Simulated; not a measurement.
# Pb4Br8InSiTe3, PBE: a self-consistent calculation at fixed positions

Program: an electronic-structure code (development build), plane waves with its own PAW datasets. The cell is a stack of two films. It was generated, and needn't be a real material.

## Input

Lengths are in Å, energies in eV and positions fractional. Keys for the starting density, mixing and convergence are left out.

```yaml
crystal:
  lattice:
    - [7.751313, -0.017465, -0.095966]
    - [0.019149, -8.469169, -0.022474]
    - [-0.147304, 0.031463, 11.822128]
  atoms:
    - { symbol: Pb, position: [0.324765, 0.671942, 0.374198] }
    - { symbol: Pb, position: [0.801625, 0.493781, 0.143697] }
    - { symbol: Pb, position: [0.297408, 0.120807, 0.109051] }
    - { symbol: Pb, position: [0.836164, 0.953319, 0.381139] }
    - { symbol: Br, position: [0.896875, 0.613764, 0.393694] }
    - { symbol: Br, position: [0.16232, 0.505009, 0.138606] }
    - { symbol: Br, position: [0.68772, 0.089895, 0.114385] }
    - { symbol: Br, position: [0.436896, 0.990505, 0.379145] }
    - { symbol: Br, position: [0.504057, 0.381778, 0.385609] }
    - { symbol: Br, position: [0.544379, 0.70287, 0.11586] }
    - { symbol: Br, position: [0.072516, 0.866269, 0.151513] }
    - { symbol: Br, position: [0.068369, 0.207315, 0.361813] }
    - { symbol: In, position: [0.823632, 0.270408, 0.882443] }
    - { symbol: Si, position: [0.315685, 0.127774, 0.738946] }
    - { symbol: Te, position: [0.124662, 0.010349, 0.588315] }
    - { symbol: Te, position: [0.585896, 0.026679, 0.738415] }
    - { symbol: Te, position: [0.165166, 0.031663, 0.911793] }
kpoints:
  mp_grid: { grid: [3, 2, 2], shift: [0.5, 0.5, 0.0] }
magnetization:
  spin_polarized: false
scf:
  occupations: { method: fermi_dirac }
  lower_state_search: "off"
hamiltonian:
  pseudopotentials: { kind: paw }
  xc: pbe
basis:
  ecutwfc: 420
```

## Result

- Free energy: -97069.4823 eV per cell, -5709.9695 eV per atom (its zero depends on the PAW datasets)
- Energy extrapolated to zero smearing: -97069.3985 eV per cell
- Valence electrons: 177
- k-points at the start of the run: 6
- Spin: not polarised

Electrons near each atom are the smooth valence density's integral over a sphere (radii in Å: Pb 1.40, Br 1.40, In 1.40, Si 1.40, Te 1.40). The spheres may overlap, only waves up to 11 Å⁻¹ are summed, and the values aren't ionic charges.

| Atom | Electrons |
|---|---|
| Pb 1 | 11.77 |
| Pb 2 | 11.83 |
| Pb 3 | 11.93 |
| Pb 4 | 11.79 |
| Br 5 | 6.02 |
| Br 6 | 6.05 |
| Br 7 | 6.00 |
| Br 8 | 6.04 |
| Br 9 | 6.02 |
| Br 10 | 6.06 |
| Br 11 | 6.04 |
| Br 12 | 6.00 |
| In 13 | 11.23 |
| Si 14 | 3.45 |
| Te 15 | 14.03 |
| Te 16 | 14.21 |
| Te 17 | 14.18 |

Long-wave Fourier components of the smooth valence density, as its integral over the cell times exp(-iG·r), in electrons:

| h k l | d, Å | Re | Im |
|---|---|---|---|
| 0 0 1 | 11.819 | 5.97 | -31.3 |
| 0 1 0 | 8.469 | 47.2 | -13.3 |
| 1 0 0 | 7.750 | 9.24 | -9.98 |
| 0 1 -1 | 6.901 | -24.4 | -47.8 |
| 0 1 1 | 6.867 | 14.3 | 11.6 |
| 1 0 -1 | 6.556 | 2.66 | 6.92 |
| 1 0 1 | 6.408 | 0.49 | 1.51 |
| 0 0 2 | 5.910 | -2.62 | 9.13 |
| 1 1 0 | 5.730 | 6.72 | -23.4 |
| 1 -1 0 | 5.705 | -1.63 | -16.5 |
| 1 1 -1 | 5.201 | -13.9 | -20.4 |
| 1 -1 -1 | 5.168 | -12.8 | -4.51 |
| 1 1 1 | 5.112 | -2.44 | -17.9 |
| 1 -1 1 | 5.108 | -7.70 | -20.9 |

This state isn't known to be the ground state.
